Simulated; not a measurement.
# RuNaO2Pd2Cl4, RPBE: a self-consistent calculation at fixed positions

Program: an electronic-structure code (development build), plane waves with its own PAW datasets. The cell is a stack of two films. It was generated, and needn't be a real material.

## Input

Lengths are in Å, energies in eV and positions fractional. Keys for the starting density, mixing and convergence are left out.

```yaml
crystal:
  lattice:
    - [3.085827, -0.010292, 0.015552]
    - [0.742835, -3.117697, -0.003658]
    - [0.090008, 0.0421, 17.883349]
  atoms:
    - { symbol: Ru, position: [0.760667, 0.827266, 0.074584] }
    - { symbol: Na, position: [0.02736, 0.191775, 0.196932] }
    - { symbol: O, position: [0.365355, 0.499216, 0.127664] }
    - { symbol: O, position: [0.076873, 0.170042, 0.035412] }
    - { symbol: Pd, position: [0.505255, 0.008597, 0.430754] }
    - { symbol: Pd, position: [0.026617, 0.468904, 0.801066] }
    - { symbol: Cl, position: [0.021162, 0.200091, 0.525456] }
    - { symbol: Cl, position: [0.496166, 0.284085, 0.905558] }
    - { symbol: Cl, position: [0.493666, 0.644079, 0.705547] }
    - { symbol: Cl, position: [0.030604, 0.778735, 0.333502] }
kpoints:
  mp_grid: { grid: [6, 6, 1], shift: [0.5, 0.0, 0.0] }
magnetization:
  spin_polarized: false
scf:
  occupations: { method: fermi_dirac }
  lower_state_search: "off"
hamiltonian:
  pseudopotentials: { kind: paw }
  xc: rpbe
basis:
  ecutwfc: 420
```

## Result

- Free energy: -26805.6804 eV per cell, -2680.5680 eV per atom (its zero depends on the PAW datasets)
- Energy extrapolated to zero smearing: -26805.5711 eV per cell
- Valence electrons: 101
- k-points at the start of the run: 18
- Spin: not polarised

Electrons near each atom are the smooth valence density's integral over a sphere (radii in Å: Ru 1.40, Na 1.40, O 0.95, Pd 1.40, Cl 1.28). The spheres may overlap, only waves up to 11 Å⁻¹ are summed, and the values aren't ionic charges.

| Atom | Electrons |
|---|---|
| Ru 1 | 15.57 |
| Na 2 | 8.60 |
| O 3 | 5.67 |
| O 4 | 5.68 |
| Pd 5 | 17.30 |
| Pd 6 | 17.19 |
| Cl 7 | 6.25 |
| Cl 8 | 6.19 |
| Cl 9 | 6.23 |
| Cl 10 | 6.30 |

Long-wave Fourier components of the smooth valence density, as its integral over the cell times exp(-iG·r), in electrons:

| h k l | d, Å | Re | Im |
|---|---|---|---|
| 0 0 1 | 17.883 | 9.95 | -6.10 |
| 0 0 2 | 8.941 | 4.42 | 3.73 |
| 0 0 3 | 5.961 | -17.7 | -36.3 |
| 0 0 4 | 4.471 | -2.31 | -7.04 |
| 0 0 5 | 3.576 | 5.20 | -10.4 |
| 0 1 0 | 3.115 | 3.67 | -4.99 |
| 0 1 -1 | 3.071 | -13.7 | 20.0 |
| 0 1 1 | 3.067 | -10.0 | -20.7 |
| 1 0 0 | 2.999 | 7.94 | 0.10 |
| 0 0 6 | 2.980 | -7.91 | 0.29 |
| 1 0 1 | 2.963 | 13.6 | 6.36 |
| 1 0 -1 | 2.953 | 9.51 | 0.79 |
| 0 1 -2 | 2.946 | 17.6 | -1.46 |
| 0 1 2 | 2.937 | 24.7 | 0.78 |

This state isn't known to be the ground state.
